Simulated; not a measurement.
# Ce2O6B2, PBE: a self-consistent calculation at fixed positions

Program: an electronic-structure code (development build), plane waves with its own PAW datasets. The cell is strained, with displaced atoms. It was generated, and needn't be a real material.

## Input

Lengths are in Å, energies in eV and positions fractional. Keys for the starting density, mixing and convergence are left out.

```yaml
crystal:
  lattice:
    - [6.170713, -0.021587, 0.025711]
    - [-0.01733, 4.916011, -0.003741]
    - [-1.202141, 0.001349, 3.736935]
  atoms:
    - { symbol: Ce, position: [0.776653, 0.2336, 0.66105] }
    - { symbol: Ce, position: [0.222012, 0.757814, 0.366674] }
    - { symbol: O, position: [0.382196, 0.247009, 0.309365] }
    - { symbol: O, position: [0.621502, 0.753031, 0.710728] }
    - { symbol: B, position: [0.218418, 0.24939, 0.990094] }
    - { symbol: B, position: [0.781443, 0.748487, 0.991273] }
    - { symbol: O, position: [0.172892, 0.023121, 0.822454] }
    - { symbol: O, position: [0.82839, 0.527074, 0.185799] }
    - { symbol: O, position: [0.826744, 0.964684, 0.143446] }
    - { symbol: O, position: [0.184127, 0.499618, 0.833745] }
kpoints:
  mp_grid: { grid: [3, 4, 5], shift: [0.0, 0.5, 0.5] }
magnetization:
  spin_polarized: false
scf:
  occupations: { method: fermi_dirac }
  lower_state_search: "off"
hamiltonian:
  pseudopotentials: { kind: paw }
  xc: pbe
basis:
  ecutwfc: 420
```

## Result

- Free energy: -16878.5038 eV per cell, -1687.8504 eV per atom (its zero depends on the PAW datasets)
- Energy extrapolated to zero smearing: -16878.2666 eV per cell
- Valence electrons: 66
- k-points at the start of the run: 30
- Spin: not polarised

Electrons near each atom are the smooth valence density's integral over a sphere (radii in Å: Ce 1.40, O 0.95, B 1.15). The spheres may overlap, only waves up to 11 Å⁻¹ are summed, and the values aren't ionic charges.

| Atom | Electrons |
|---|---|
| Ce 1 | 9.40 |
| Ce 2 | 9.41 |
| O 3 | 5.89 |
| O 4 | 6.02 |
| B 5 | 6.11 |
| B 6 | 7.35 |
| O 7 | 6.02 |
| O 8 | 5.96 |
| O 9 | 6.12 |
| O 10 | 5.93 |

Long-wave Fourier components of the smooth valence density, as its integral over the cell times exp(-iG·r), in electrons:

| h k l | d, Å | Re | Im |
|---|---|---|---|
| 1 0 0 | 5.882 | 5.92 | -0.06 |
| 0 1 0 | 4.916 | 1.26 | 1.38 |
| 1 -1 0 | 3.785 | 0.41 | -0.20 |
| 1 1 0 | 3.759 | 0.06 | 1.19 |
| 0 0 1 | 3.742 | 2.50 | 1.31 |
| 1 0 -1 | 3.705 | 6.75 | 1.64 |
| 0 1 -1 | 2.980 | -0.51 | -0.45 |
| 0 1 1 | 2.975 | 0.98 | 1.53 |
| 1 -1 -1 | 2.963 | 17.1 | 1.62 |
| 1 1 -1 | 2.954 | -13.7 | -0.71 |
| 2 0 0 | 2.941 | -20.7 | 0.35 |
| 1 0 1 | 2.797 | 6.76 | 0.99 |
| 2 0 -1 | 2.751 | -20.7 | 1.49 |
| 2 -1 0 | 2.532 | -7.95 | 0.43 |

This state isn't known to be the ground state.
